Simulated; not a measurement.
# RhH2, a composed functional: a self-consistent calculation at fixed positions

Program: an electronic-structure code (development build), plane waves with its own PAW datasets. The system is an isolated atom, molecule or cluster in a periodic box.

## Input

Lengths are in Å, energies in eV and positions fractional. Keys for the starting density, mixing and convergence are left out.

```yaml
crystal:
  lattice:
    - [11.413547, 0.0, 0.0]
    - [0.0, 11.413547, 0.0]
    - [0.0, 0.0, 11.413547]
  atoms:
    - { symbol: Rh, position: [0.5, 0.5, 0.5], spin: -0.63 }
    - { symbol: H, position: [0.616568452, 0.5, 0.580867093], spin: 0.6 }
    - { symbol: H, position: [0.383431548, 0.5, 0.580867093], spin: 0.6 }
kpoints:
  mp_grid: { grid: [1, 1, 1], shift: [0.0, 0.0, 0.0] }
magnetization:
  spin_polarized: true
scf:
  occupations: { method: gaussian, width: 0.0571 }
hamiltonian:
  pseudopotentials: { kind: paw }
  xc: { exchange: slater, correlation: pbe }
basis:
  ecutwfc: 420
```

## Result

- Free energy: -6251.5560 eV per cell, -2083.8520 eV per atom (its zero depends on the PAW datasets)
- Valence electrons: 19
- Spin: collinear
- Total spin moment of the cell: about -1.0 μB

Electrons near each atom are the smooth valence density's integral over a sphere (radii in Å: Rh 1.40, H 0.66). The spheres may overlap, only waves up to 11 Å⁻¹ are summed, and the values aren't ionic charges. The spin moments are the program's own, from other spheres that don't overlap.

| Atom | Electrons | Spin moment, μB |
|---|---|---|
| Rh 1 | 16.10 | -0.37 |
| H 2 | 0.61 | 0.01 |
| H 3 | 0.61 | 0.01 |

Long-wave Fourier components of the smooth valence density, as its integral over the cell times exp(-iG·r), in electrons:

| h k l | d, Å | Re | Im |
|---|---|---|---|
| 0 0 1 | 11.414 | -18.1 | 1.11 |
| 0 1 0 | 11.414 | -18.3 | 0.00 |
| 1 0 0 | 11.414 | -17.9 | 0.00 |
| 0 1 1 | 8.071 | 17.4 | -1.06 |
| 0 1 -1 | 8.071 | 17.4 | 1.06 |
| 1 0 1 | 8.071 | 17.0 | -0.83 |
| 1 0 -1 | 8.071 | 17.0 | 0.83 |
| 1 1 0 | 8.071 | 17.2 | 0.00 |
| 1 -1 0 | 8.071 | 17.2 | 0.00 |
| 1 1 1 | 6.590 | -16.5 | 0.80 |
| 1 1 -1 | 6.590 | -16.5 | -0.80 |
| 1 -1 1 | 6.590 | -16.5 | 0.80 |
| 1 -1 -1 | 6.590 | -16.5 | -0.80 |
| 0 0 2 | 5.707 | 15.6 | -1.74 |

This state isn't known to be the ground state.
